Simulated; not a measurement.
# Ni2WP2, r2SCAN: a self-consistent calculation at fixed positions

Program: an electronic-structure code (development build), plane waves with its own PAW datasets. The cell is a known structure type with other elements put in, then strained and with its atoms displaced. It was generated, and needn't be a real material.

## Input

Lengths are in Å, energies in eV and positions fractional. Keys for the starting density, mixing and convergence are left out.

```yaml
crystal:
  lattice:
    - [0.011725, 3.797921, 0.020719]
    - [3.775636, 0.011725, -0.020729]
    - [1.918549, 1.879968, -4.510798]
  atoms:
    - { symbol: Ni, position: [0.738546, 0.23, 0.507271] }
    - { symbol: Ni, position: [0.271384, 0.76628, 0.479949] }
    - { symbol: W, position: [0.013541, 0.968886, 0.001959] }
    - { symbol: P, position: [0.39703, 0.322665, 0.249601] }
    - { symbol: P, position: [0.638234, 0.626714, 0.74269] }
kpoints:
  mp_grid: { grid: [5, 5, 4], shift: [0.0, 0.5, 0.0] }
magnetization:
  spin_polarized: false
scf:
  occupations: { method: gaussian, width: 0.0145 }
  lower_state_search: "off"
hamiltonian:
  pseudopotentials: { kind: paw }
  xc: r2scan
basis:
  ecutwfc: 500
```

## Result

- Free energy: -23604.8921 eV per cell, -4720.9784 eV per atom (its zero depends on the PAW datasets)
- Energy extrapolated to zero smearing: -23604.8916 eV per cell
- Valence electrons: 60
- k-points at the start of the run: 51
- Spin: not polarised

Electrons near each atom are the smooth valence density's integral over a sphere (radii in Å: Ni 1.38, W 1.40, P 1.39). The spheres may overlap, only waves up to 11 Å⁻¹ are summed, and the values aren't ionic charges.

| Atom | Electrons |
|---|---|
| Ni 1 | 18.50 |
| Ni 2 | 18.57 |
| W 3 | 12.09 |
| P 4 | 5.55 |
| P 5 | 5.29 |

Long-wave Fourier components of the smooth valence density, as its integral over the cell times exp(-iG·r), in electrons:

| h k l | d, Å | Re | Im |
|---|---|---|---|
| 0 0 1 | 4.510 | -21.2 | -1.41 |
| 1 0 0 | 3.514 | 2.12 | -0.26 |
| 0 1 1 | 3.497 | 3.89 | 0.84 |
| 1 0 1 | 3.486 | 5.88 | -0.56 |
| 0 1 0 | 3.469 | 9.07 | 1.28 |
| 1 1 1 | 2.686 | -16.6 | 0.31 |
| 1 -1 0 | 2.669 | -17.2 | -1.40 |
| 1 0 -1 | 2.370 | 11.0 | -0.86 |
| 0 1 2 | 2.365 | 4.86 | 0.99 |
| 1 0 2 | 2.345 | 8.02 | -0.58 |
| 0 1 -1 | 2.340 | 1.66 | 1.41 |
| 1 -1 -1 | 2.313 | 28.5 | -3.33 |
| 1 1 2 | 2.308 | 28.5 | 1.86 |
| 1 1 0 | 2.308 | 27.6 | 0.09 |

This state isn't known to be the ground state.
